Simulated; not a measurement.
# CmO2, r2SCAN: a self-consistent calculation at fixed positions

Program: an electronic-structure code (development build), plane waves with its own PAW datasets. The cell is a crystal's, with a point defect. It was generated, and needn't be a real material.

## Input

Lengths are in Å, energies in eV and positions fractional. Keys for the starting density, mixing and convergence are left out.

```yaml
crystal:
  lattice:
    - [-2.648046, 5.322463, 2.496961]
    - [2.653674, -0.035226, 2.57304]
    - [2.63395, 2.661934, -0.015502]
  atoms:
    - { symbol: Cm, position: [0.511056, 0.523915, 0.992103] }
    - { symbol: O, position: [0.251113, 0.75843, 0.477625] }
    - { symbol: O, position: [0.74763, 0.258418, 0.462419] }
kpoints:
  mp_grid: { grid: [3, 6, 6], shift: [0.5, 0.5, 0.0] }
magnetization:
  spin_polarized: false
scf:
  occupations: { method: fermi_dirac }
  lower_state_search: standard
hamiltonian:
  pseudopotentials: { kind: paw }
  xc: r2scan
basis:
  ecutwfc: 500
```

## Result

- Free energy: -17330.7261 eV per cell, -5776.9087 eV per atom (its zero depends on the PAW datasets)
- Energy extrapolated to zero smearing: -17330.7032 eV per cell
- Valence electrons: 30
- k-points at the start of the run: 54
- Spin: not polarised

Electrons near each atom are the smooth valence density's integral over a sphere (radii in Å: Cm 1.40, O 0.95). The spheres may overlap, only waves up to 11 Å⁻¹ are summed, and the values aren't ionic charges.

| Atom | Electrons |
|---|---|
| Cm 1 | 15.12 |
| O 2 | 5.39 |
| O 3 | 5.44 |

Long-wave Fourier components of the smooth valence density, as the integral over the cell of the density times exp(-iG·r), in electrons:

| h k l | d, Å | Re | Im |
|---|---|---|---|
| 1 0 0 | 6.012 | -14.7 | 1.00 |
| 1 0 1 | 3.215 | -9.57 | 0.29 |
| 0 1 1 | 3.177 | -10.4 | 0.98 |
| 0 1 0 | 3.135 | -9.75 | 1.46 |
| 1 -1 0 | 3.065 | 0.60 | 0.27 |
| 0 0 1 | 3.035 | 0.75 | -1.23 |
| 1 1 1 | 3.011 | 0.55 | -2.88 |
| 2 0 0 | 3.006 | 0.67 | -1.41 |
| 2 0 1 | 2.670 | 16.4 | 0.83 |
| 1 -1 -1 | 2.642 | 16.4 | -0.82 |
| 1 1 0 | 2.561 | 15.7 | -2.15 |
| 2 -1 0 | 2.451 | -7.28 | -0.09 |
| 1 0 -1 | 2.386 | -7.37 | 0.85 |
| 2 1 1 | 2.378 | -6.41 | 1.82 |

This state isn't known to be the ground state. Spin polarisation was switched off, and a magnetic state may lie much lower.
